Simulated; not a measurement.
# MoKRb2F6, r2SCAN with spin-orbit coupling: a self-consistent calculation at fixed positions

Program: an electronic-structure code (development build), plane waves with its own PAW datasets. The cell matches entry 1527539 of the Crystallography Open Database, at 1.045 times its volume per atom.

## Input

Lengths are in Å, energies in eV and positions fractional. Keys for the starting density, mixing and convergence are left out.

```yaml
crystal:
  lattice:
    - [0.0, 4.521682, 4.521682]
    - [4.521682, 0.0, 4.521682]
    - [4.521682, 4.521682, 0.0]
  atoms:
    - { symbol: Mo, position: [0.0, 0.0, 0.0] }
    - { symbol: K, position: [0.5, 0.5, 0.5] }
    - { symbol: Rb, position: [0.25, 0.25, 0.25] }
    - { symbol: Rb, position: [0.75, 0.75, 0.75] }
    - { symbol: F, position: [0.773, 0.227, 0.227] }
    - { symbol: F, position: [0.227, 0.773, 0.227] }
    - { symbol: F, position: [0.227, 0.773, 0.773] }
    - { symbol: F, position: [0.773, 0.227, 0.773] }
    - { symbol: F, position: [0.227, 0.227, 0.773] }
    - { symbol: F, position: [0.773, 0.773, 0.227] }
kpoints:
  mp_grid: { grid: [4, 4, 4], shift: [0.0, 0.0, 0.0] }
magnetization:
  noncollinear: true
  spin_orbit: true
scf:
  occupations: { method: cold, width: 0.0177 }
hamiltonian:
  pseudopotentials: { kind: paw_fr }
  xc: r2scan
basis:
  ecutwfc: 500
```

## Result

- Free energy: -17919.4943 eV per cell, -1791.9494 eV per atom (its zero depends on the PAW datasets)
- Energy extrapolated to zero smearing: -17919.4950 eV per cell
- Valence electrons: 83
- k-points at the start of the run: 8
- Spin: spinor wavefunctions, with every site's spin moment under 0.01 μB

Electrons near each atom are the smooth valence density's integral over a sphere (radii in Å: Mo 1.40, K 1.40, Rb 1.40, F 0.96). The spheres may overlap, only waves up to 11 Å⁻¹ are summed, and the values aren't ionic charges.

| Atom | Electrons |
|---|---|
| Mo 1 | 12.78 |
| K 2 | 7.95 |
| Rb 3 | 7.43 |
| Rb 4 | 7.43 |
| F 5 | 6.74 |
| F 6 | 6.74 |
| F 7 | 6.74 |
| F 8 | 6.74 |
| F 9 | 6.74 |
| F 10 | 6.74 |

Long-wave Fourier components of the smooth valence density, as its integral over the cell times exp(-iG·r), in electrons:

| h k l | d, Å | Re | Im |
|---|---|---|---|
| 0 0 1 | 5.221 | 9.56 | 0.00 |
| 0 1 0 | 5.221 | 9.56 | 0.00 |
| 1 0 0 | 5.221 | 9.56 | 0.00 |
| 1 1 1 | 5.221 | 9.56 | 0.00 |
| 0 1 1 | 4.522 | 18.2 | 0.00 |
| 1 0 1 | 4.522 | 18.2 | 0.00 |
| 1 1 0 | 4.522 | 18.2 | 0.00 |
| 0 1 -1 | 3.197 | 12.0 | 0.00 |
| 1 0 -1 | 3.197 | 12.0 | 0.00 |
| 1 1 2 | 3.197 | 12.0 | 0.00 |
| 1 -1 0 | 3.197 | 12.0 | 0.00 |
| 1 2 1 | 3.197 | 12.0 | 0.00 |
| 2 1 1 | 3.197 | 12.0 | 0.00 |
| 0 1 2 | 2.727 | 0.90 | 0.00 |

A later search on this cell and these settings reached a state 224 meV per atom lower, so the state above isn't the ground state.
